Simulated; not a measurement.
# Pb2Bi2Cl2O3, PBE: a self-consistent calculation at fixed positions

Program: an electronic-structure code (development build), plane waves with its own PAW datasets. The cell is a crystal's, with a point defect. It was generated, and needn't be a real material.

## Input

Lengths are in Å, energies in eV and positions fractional. Keys for the starting density, mixing and convergence are left out.

```yaml
crystal:
  lattice:
    - [-5.540549, 0.039953, 0.066393]
    - [0.039584, -5.490182, 0.022955]
    - [2.696973, -0.045556, 6.095704]
  atoms:
    - { symbol: Pb, position: [0.401639, 0.733622, 0.782797] }
    - { symbol: Pb, position: [0.618194, 0.250559, 0.23378] }
    - { symbol: Bi, position: [0.104668, 0.762279, 0.182373] }
    - { symbol: Bi, position: [0.904505, 0.24211, 0.826971] }
    - { symbol: Cl, position: [0.750954, 0.74722, 0.500713] }
    - { symbol: Cl, position: [0.243669, 0.260298, 0.494146] }
    - { symbol: O, position: [0.760006, 0.016179, 0.001536] }
    - { symbol: O, position: [0.262056, 0.001534, 0.993812] }
    - { symbol: O, position: [0.756583, 0.509295, 0.988457] }
kpoints:
  mp_grid: { grid: [4, 4, 3], shift: [0.0, 0.5, 0.5] }
magnetization:
  spin_polarized: false
scf:
  occupations: { method: fermi_dirac }
hamiltonian:
  pseudopotentials: { kind: paw }
  xc: pbe
basis:
  ecutwfc: 420
```

## Result

- Free energy: -52468.4016 eV per cell, -5829.8224 eV per atom (its zero depends on the PAW datasets)
- Energy extrapolated to zero smearing: -52468.3912 eV per cell
- Valence electrons: 90
- k-points at the start of the run: 24
- Spin: not polarised

Electrons near each atom are the smooth valence density's integral over a sphere (radii in Å: Pb 1.40, Bi 1.40, Cl 1.28, O 0.95). The spheres may overlap, only waves up to 11 Å⁻¹ are summed, and the values aren't ionic charges.

| Atom | Electrons |
|---|---|
| Pb 1 | 11.90 |
| Pb 2 | 11.86 |
| Bi 3 | 12.71 |
| Bi 4 | 12.86 |
| Cl 5 | 6.19 |
| Cl 6 | 6.19 |
| O 7 | 5.70 |
| O 8 | 5.64 |
| O 9 | 5.66 |

Long-wave Fourier components of the smooth valence density, as its integral over the cell times exp(-iG·r), in electrons:

| h k l | d, Å | Re | Im |
|---|---|---|---|
| 0 0 1 | 6.127 | 19.4 | -0.11 |
| 0 1 0 | 5.490 | 5.29 | -0.36 |
| 1 0 0 | 5.093 | 2.25 | 5.87 |
| 1 0 -1 | 5.002 | 4.51 | 5.52 |
| 0 1 1 | 4.106 | 4.94 | -1.24 |
| 0 1 -1 | 4.071 | 6.68 | 1.53 |
| 1 -1 0 | 3.752 | -12.2 | -3.22 |
| 1 -1 -1 | 3.729 | 12.6 | -5.69 |
| 1 1 0 | 3.716 | 15.0 | -5.56 |
| 1 1 -1 | 3.667 | -10.9 | -5.37 |
| 1 0 1 | 3.326 | 4.86 | 3.89 |
| 1 0 -2 | 3.251 | 8.46 | 4.96 |
| 0 0 2 | 3.064 | -3.40 | 3.21 |
| 1 -1 1 | 2.847 | -33.5 | -1.97 |

This state isn't known to be the ground state.
